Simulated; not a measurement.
# Cr2Se2, PBE: a self-consistent calculation at fixed positions

Program: an electronic-structure code (development build), plane waves with its own PAW datasets. The cell is a known structure type with other elements put in, at an estimated volume, with no exact symmetry. It was generated, and needn't be a real material.

## Input

Lengths are in Å, energies in eV and positions fractional. Keys for the starting density, mixing and convergence are left out.

```yaml
crystal:
  lattice:
    - [3.708656, 0.021197, 0.023794]
    - [-1.835971, 3.288889, -0.027382]
    - [0.038876, -0.029213, 6.181586]
  atoms:
    - { symbol: Cr, position: [0.003534, 0.00608, 0.993944], spin: 2.0, spin_axis: [0.0, 0.0, 1.0] }
    - { symbol: Cr, position: [0.009801, 0.998235, 0.503206], spin: 2.0, spin_axis: [0.86603, 0.0, -0.5] }
    - { symbol: Se, position: [0.345932, 0.672263, 0.249063] }
    - { symbol: Se, position: [0.672197, 0.334056, 0.750024] }
kpoints:
  mp_grid: { grid: [6, 6, 3], shift: [0.5, 0.5, 0.5] }
magnetization:
  noncollinear: true
  spin_orbit: false
scf:
  occupations: { method: fermi_dirac }
hamiltonian:
  pseudopotentials: { kind: paw }
  xc: pbe
basis:
  ecutwfc: 420
```

## Result

The moments were held by a constraint that the input above leaves out: spin_locking {"lock_directions": true}.

- Free energy: -17694.7744 eV per cell, -4423.6936 eV per atom (its zero depends on the PAW datasets)
- Energy extrapolated to zero smearing: -17694.7284 eV per cell
- Valence electrons: 60
- k-points at the start of the run: 54
- Spin: spinor wavefunctions
- Total spin moment of the cell: about (3.1, 0.0, 1.8) μB

Electrons near each atom are the smooth valence density's integral over a sphere (radii in Å: Cr 1.40, Se 1.40). The spheres may overlap, only waves up to 11 Å⁻¹ are summed, and the values aren't ionic charges. The spin moments are the program's own, under a smooth weight round each atom that overlaps its neighbours', so an atom can show some of a neighbour's spin and they needn't add up to the total.

| Atom | Electrons | Spin moment (x, y, z), μB |
|---|---|---|
| Cr 1 | 13.08 | 0.00, 0.00, 3.08 |
| Cr 2 | 13.08 | 2.67, 0.00, -1.54 |
| Se 3 | 15.16 | -0.01, 0.00, -0.01 |
| Se 4 | 15.20 | -0.01, 0.00, -0.01 |

Long-wave Fourier components of the smooth valence density, as the integral over the cell of the density times exp(-iG·r), in electrons:

| h k l | d, Å | Re | Im |
|---|---|---|---|
| 0 0 1 | 6.181 | 0.08 | 0.72 |
| 0 1 0 | 3.299 | 8.63 | -0.05 |
| 1 0 0 | 3.248 | 7.81 | -0.15 |
| 1 -1 0 | 3.217 | 8.33 | -0.14 |
| 0 0 2 | 3.091 | -3.14 | 0.22 |
| 0 1 -1 | 2.922 | -18.7 | -0.58 |
| 0 1 1 | 2.899 | 18.6 | -0.23 |
| 1 0 1 | 2.883 | -18.1 | 1.89 |
| 1 -1 1 | 2.872 | 18.4 | 0.73 |
| 1 0 -1 | 2.868 | 18.0 | -1.26 |
| 1 -1 -1 | 2.836 | -18.2 | 1.00 |
| 0 1 -2 | 2.266 | 23.5 | -0.69 |
| 1 -1 2 | 2.247 | 23.6 | -0.43 |
| 1 0 2 | 2.246 | 23.8 | -0.81 |
